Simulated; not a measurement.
# F6NaRuCs2, r2SCAN: a self-consistent calculation at fixed positions

Program: an electronic-structure code (development build), plane waves with its own PAW datasets. The cell is a known structure type with other elements put in, at an estimated volume. It was generated, and needn't be a real material.

## Input

Lengths are in Å, energies in eV and positions fractional. Keys for the starting density, mixing and convergence are left out.

```yaml
crystal:
  lattice:
    - [0.0, 4.42391, 4.42391]
    - [4.42391, 0.0, 4.42391]
    - [4.42391, 4.42391, 0.0]
  atoms:
    - { symbol: F, position: [0.785, 0.215, 0.215] }
    - { symbol: F, position: [0.215, 0.785, 0.215] }
    - { symbol: F, position: [0.215, 0.785, 0.785] }
    - { symbol: F, position: [0.785, 0.215, 0.785] }
    - { symbol: F, position: [0.215, 0.215, 0.785] }
    - { symbol: F, position: [0.785, 0.785, 0.215] }
    - { symbol: Na, position: [0.5, 0.5, 0.5] }
    - { symbol: Ru, position: [0.0, 0.0, 0.0] }
    - { symbol: Cs, position: [0.25, 0.25, 0.25] }
    - { symbol: Cs, position: [0.75, 0.75, 0.75] }
kpoints:
  mp_grid: { grid: [4, 4, 4], shift: [0.0, 0.0, 0.0] }
magnetization:
  spin_polarized: false
scf:
  occupations: { method: fermi_dirac, width: 0.1119 }
  lower_state_search: "off"
hamiltonian:
  pseudopotentials: { kind: paw }
  xc: r2scan
basis:
  ecutwfc: 500
```

## Result

- Free energy: -23617.6514 eV per cell, -2361.7651 eV per atom (its zero depends on the PAW datasets)
- Energy extrapolated to zero smearing: -23617.5023 eV per cell
- Valence electrons: 85
- k-points at the start of the run: 8
- Spin: not polarised

Electrons near each atom are the smooth valence density's integral over a sphere (radii in Å: F 0.96, Na 1.40, Ru 1.40, Cs 1.40). The spheres may overlap, only waves up to 11 Å⁻¹ are summed, and the values aren't ionic charges.

| Atom | Electrons |
|---|---|
| F 1 | 6.79 |
| F 2 | 6.79 |
| F 3 | 6.79 |
| F 4 | 6.79 |
| F 5 | 6.79 |
| F 6 | 6.79 |
| Na 7 | 8.17 |
| Ru 8 | 16.25 |
| Cs 9 | 6.70 |
| Cs 10 | 6.70 |

Long-wave Fourier components of the smooth valence density, as its integral over the cell times exp(-iG·r), in electrons:

| h k l | d, Å | Re | Im |
|---|---|---|---|
| 0 0 1 | 5.108 | 13.8 | 0.00 |
| 0 1 0 | 5.108 | 13.8 | 0.00 |
| 1 0 0 | 5.108 | 13.8 | 0.00 |
| 1 1 1 | 5.108 | 13.8 | 0.00 |
| 0 1 1 | 4.424 | 23.2 | 0.00 |
| 1 0 1 | 4.424 | 23.2 | 0.00 |
| 1 1 0 | 4.424 | 23.2 | 0.00 |
| 0 1 -1 | 3.128 | 13.9 | 0.00 |
| 1 0 -1 | 3.128 | 13.9 | 0.00 |
| 1 1 2 | 3.128 | 13.9 | 0.00 |
| 1 2 1 | 3.128 | 13.9 | 0.00 |
| 1 -1 0 | 3.128 | 13.9 | 0.00 |
| 2 1 1 | 3.128 | 13.9 | 0.00 |
| 0 1 2 | 2.668 | 0.38 | 0.00 |

This state isn't known to be the ground state.
